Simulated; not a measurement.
# Cd4P6Br2, BLYP: a self-consistent calculation at fixed positions

Program: an electronic-structure code (development build), plane waves with its own PAW datasets. The cell is strained, with displaced atoms. It was generated, and needn't be a real material.

## Input

Lengths are in Å, energies in eV and positions fractional. Keys for the starting density, mixing and convergence are left out.

```yaml
crystal:
  lattice:
    - [3.902352, 4.438809, -0.024574]
    - [3.934231, -4.467141, -0.065815]
    - [1.389956, -0.038363, -7.419645]
  atoms:
    - { symbol: Cd, position: [0.15919, 0.840066, 0.00306] }
    - { symbol: Cd, position: [0.853194, 0.144545, 0.506373] }
    - { symbol: Cd, position: [0.67744, 0.376903, 0.890505] }
    - { symbol: Cd, position: [0.359117, 0.658329, 0.419683] }
    - { symbol: P, position: [0.160978, 0.076259, 0.686251] }
    - { symbol: P, position: [0.086225, 0.186934, 0.191654] }
    - { symbol: P, position: [0.017412, 0.442714, 0.005692] }
    - { symbol: P, position: [0.452096, 0.03466, 0.500507] }
    - { symbol: P, position: [0.417929, 0.366727, 0.208129] }
    - { symbol: P, position: [0.338588, 0.426409, 0.706134] }
    - { symbol: Br, position: [0.631494, 0.874852, 0.93473] }
    - { symbol: Br, position: [0.890583, 0.616474, 0.420573] }
kpoints:
  mp_grid: { grid: [3, 3, 3], shift: [0.5, 0.0, 0.5] }
magnetization:
  spin_polarized: false
scf:
  occupations: { method: fermi_dirac }
  lower_state_search: "off"
hamiltonian:
  pseudopotentials: { kind: paw }
  xc: blyp
basis:
  ecutwfc: 420
```

## Result

- Free energy: -43228.3323 eV per cell, -3602.3610 eV per atom (its zero depends on the PAW datasets)
- Energy extrapolated to zero smearing: -43228.3309 eV per cell
- Valence electrons: 124
- k-points at the start of the run: 14
- Spin: not polarised

Electrons near each atom are the smooth valence density's integral over a sphere (radii in Å: Cd 1.40, P 1.39, Br 1.40). The spheres may overlap, only waves up to 11 Å⁻¹ are summed, and the values aren't ionic charges.

| Atom | Electrons |
|---|---|
| Cd 1 | 18.82 |
| Cd 2 | 18.93 |
| Cd 3 | 18.89 |
| Cd 4 | 18.98 |
| P 5 | 4.83 |
| P 6 | 4.98 |
| P 7 | 4.92 |
| P 8 | 4.72 |
| P 9 | 4.55 |
| P 10 | 4.55 |
| Br 11 | 6.12 |
| Br 12 | 6.14 |

Long-wave Fourier components of the smooth valence density, as its integral over the cell times exp(-iG·r), in electrons:

| h k l | d, Å | Re | Im |
|---|---|---|---|
| 0 0 1 | 7.403 | -1.84 | 2.47 |
| 0 1 0 | 5.834 | -3.11 | -0.80 |
| 1 0 0 | 5.803 | 1.84 | -2.78 |
| 0 1 1 | 4.970 | 9.86 | 6.34 |
| 1 0 1 | 4.918 | -11.9 | -5.04 |
| 1 -1 0 | 4.453 | -16.3 | 1.84 |
| 1 0 -1 | 4.282 | 16.5 | -0.11 |
| 0 1 -1 | 4.273 | -15.1 | 4.06 |
| 1 1 0 | 3.843 | 47.8 | -7.09 |
| 1 -1 -1 | 3.831 | -14.1 | -42.1 |
| 1 -1 1 | 3.800 | 10.9 | -43.1 |
| 1 1 1 | 3.721 | -0.03 | -0.27 |
| 0 0 2 | 3.701 | 43.2 | 25.8 |
| 0 1 2 | 3.369 | 3.68 | -6.74 |

This state isn't known to be the ground state.
